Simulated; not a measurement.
# ZrSrO3, PBEsol: a self-consistent calculation at fixed positions

Program: an electronic-structure code (development build), plane waves with its own PAW datasets. The cell is strained, with displaced atoms. It was generated, and needn't be a real material.

## Input

Lengths are in Å, energies in eV and positions fractional. Keys for the starting density, mixing and convergence are left out.

```yaml
crystal:
  lattice:
    - [4.07441, 0.02189, -0.010111]
    - [0.02189, 4.003324, -0.014115]
    - [-0.010111, -0.014115, 4.10791]
  atoms:
    - { symbol: Zr, position: [0.013627, 0.009918, 0.006178] }
    - { symbol: Sr, position: [0.499732, 0.510297, 0.520956] }
    - { symbol: O, position: [0.489439, 0.004968, 0.012519] }
    - { symbol: O, position: [0.034378, 0.486184, 0.990136] }
    - { symbol: O, position: [0.001975, 0.020262, 0.50169] }
kpoints:
  mp_grid: { grid: [5, 5, 5], shift: [0.0, 0.5, 0.0] }
magnetization:
  spin_polarized: false
scf:
  occupations: { method: cold, width: 0.0629 }
  lower_state_search: "off"
hamiltonian:
  pseudopotentials: { kind: paw }
  xc: pbesol
basis:
  ecutwfc: 420
```

## Result

- Free energy: -9311.9530 eV per cell, -1862.3906 eV per atom (its zero depends on the PAW datasets)
- Energy extrapolated to zero smearing: -9311.9530 eV per cell
- Valence electrons: 40
- k-points at the start of the run: 63
- Spin: not polarised

Electrons near each atom are the smooth valence density's integral over a sphere (radii in Å: Zr 1.40, Sr 1.40, O 0.95). The spheres may overlap, only waves up to 11 Å⁻¹ are summed, and the values aren't ionic charges.

| Atom | Electrons |
|---|---|
| Zr 1 | 10.98 |
| Sr 2 | 8.00 |
| O 3 | 5.77 |
| O 4 | 5.79 |
| O 5 | 5.74 |

Long-wave Fourier components of the smooth valence density, as its integral over the cell times exp(-iG·r), in electrons:

| h k l | d, Å | Re | Im |
|---|---|---|---|
| 0 0 1 | 4.108 | 6.88 | 0.49 |
| 1 0 0 | 4.074 | 6.70 | -2.24 |
| 0 1 0 | 4.003 | 6.77 | -1.37 |
| 1 0 -1 | 2.900 | 5.50 | -1.54 |
| 1 0 1 | 2.886 | 5.50 | -1.81 |
| 0 1 -1 | 2.877 | 5.61 | 0.79 |
| 1 1 0 | 2.871 | 5.50 | -1.31 |
| 0 1 1 | 2.857 | 5.49 | -1.96 |
| 1 -1 0 | 2.840 | 5.66 | 1.55 |
| 1 1 -1 | 2.362 | -10.1 | 0.06 |
| 1 1 1 | 2.344 | -10.0 | 0.78 |
| 1 -1 1 | 2.338 | -9.91 | 0.37 |
| 1 -1 -1 | 2.334 | -9.63 | -0.35 |
| 0 0 2 | 2.054 | 15.2 | -1.06 |

This state isn't known to be the ground state.
